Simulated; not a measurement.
# Zr2N2Br2FeO3La, r2SCAN: a self-consistent calculation at fixed positions

Program: an electronic-structure code (development build), plane waves with its own PAW datasets. The cell is a stack of two films. It was generated, and needn't be a real material.

## Input

Lengths are in Å, energies in eV and positions fractional. Keys for the starting density, mixing and convergence are left out.

```yaml
crystal:
  lattice:
    - [4.036936, -0.022754, 0.027469]
    - [-0.021233, 3.865666, 0.041362]
    - [0.089022, 0.143644, 12.984114]
  atoms:
    - { symbol: Zr, position: [0.563413, 0.604746, 0.3995] }
    - { symbol: Zr, position: [0.05913, 0.107495, 0.272034] }
    - { symbol: "N", position: [0.556225, 0.106847, 0.304903] }
    - { symbol: "N", position: [0.06187, 0.581744, 0.353092] }
    - { symbol: Br, position: [0.58469, 0.119693, 0.557465] }
    - { symbol: Br, position: [0.062529, 0.598762, 0.099564] }
    - { symbol: Fe, position: [0.061462, 0.509228, 0.765951], spin: 4.0 }
    - { symbol: O, position: [0.071194, 0.088641, 0.760103] }
    - { symbol: O, position: [0.046964, 0.564151, 0.904407] }
    - { symbol: O, position: [0.552135, 0.55735, 0.767677] }
    - { symbol: La, position: [0.537874, 0.05475, 0.921768] }
kpoints:
  mp_grid: { grid: [5, 5, 2], shift: [0.0, 0.0, 0.0] }
magnetization:
  spin_polarized: true
scf:
  occupations: { method: gaussian, width: 0.0179 }
hamiltonian:
  pseudopotentials: { kind: paw }
  xc: r2scan
basis:
  ecutwfc: 500
```

## Result

- Free energy: -27213.4026 eV per cell, -2473.9457 eV per atom (its zero depends on the PAW datasets)
- Energy extrapolated to zero smearing: -27213.4021 eV per cell
- Valence electrons: 93
- k-points at the start of the run: 26
- Spin: collinear
- Total spin moment of the cell: about 4.7 μB

Electrons near each atom are the smooth valence density's integral over a sphere (radii in Å: Zr 1.40, N 1.02, Br 1.40, Fe 1.40, O 0.95, La 1.40). The spheres may overlap, only waves up to 11 Å⁻¹ are summed, and the values aren't ionic charges. The spin moments are the program's own, from other spheres that don't overlap.

| Atom | Electrons | Spin moment, μB |
|---|---|---|
| Zr 1 | 10.11 | 0.02 |
| Zr 2 | 10.30 | 0.02 |
| N 3 | 5.04 | 0.01 |
| N 4 | 5.06 | 0.00 |
| Br 5 | 6.10 | 0.00 |
| Br 6 | 6.15 | 0.01 |
| Fe 7 | 16.75 | 3.13 |
| O 8 | 5.76 | 0.26 |
| O 9 | 5.70 | 0.18 |
| O 10 | 5.62 | 0.15 |
| La 11 | 8.00 | 0.01 |

Long-wave Fourier components of the smooth valence density, as its integral over the cell times exp(-iG·r), in electrons:

| h k l | d, Å | Re | Im |
|---|---|---|---|
| 0 0 1 | 12.981 | 0.21 | 7.49 |
| 0 0 2 | 6.490 | -24.2 | 27.6 |
| 0 0 3 | 4.327 | 2.72 | -11.2 |
| 1 0 0 | 4.037 | 11.2 | -4.93 |
| 1 0 1 | 3.870 | 13.2 | 0.55 |
| 0 1 0 | 3.865 | -13.2 | -1.17 |
| 1 0 -1 | 3.839 | 7.18 | -11.1 |
| 0 1 1 | 3.727 | -1.87 | -11.0 |
| 0 1 -1 | 3.682 | -1.10 | 13.8 |
| 1 0 2 | 3.449 | -19.1 | 6.55 |
| 1 0 -2 | 3.407 | -18.5 | 10.3 |
| 0 1 2 | 3.353 | 2.60 | -1.84 |
| 0 1 -2 | 3.289 | 9.02 | 12.4 |
| 0 0 4 | 3.245 | 9.82 | -11.1 |

This state isn't known to be the ground state.
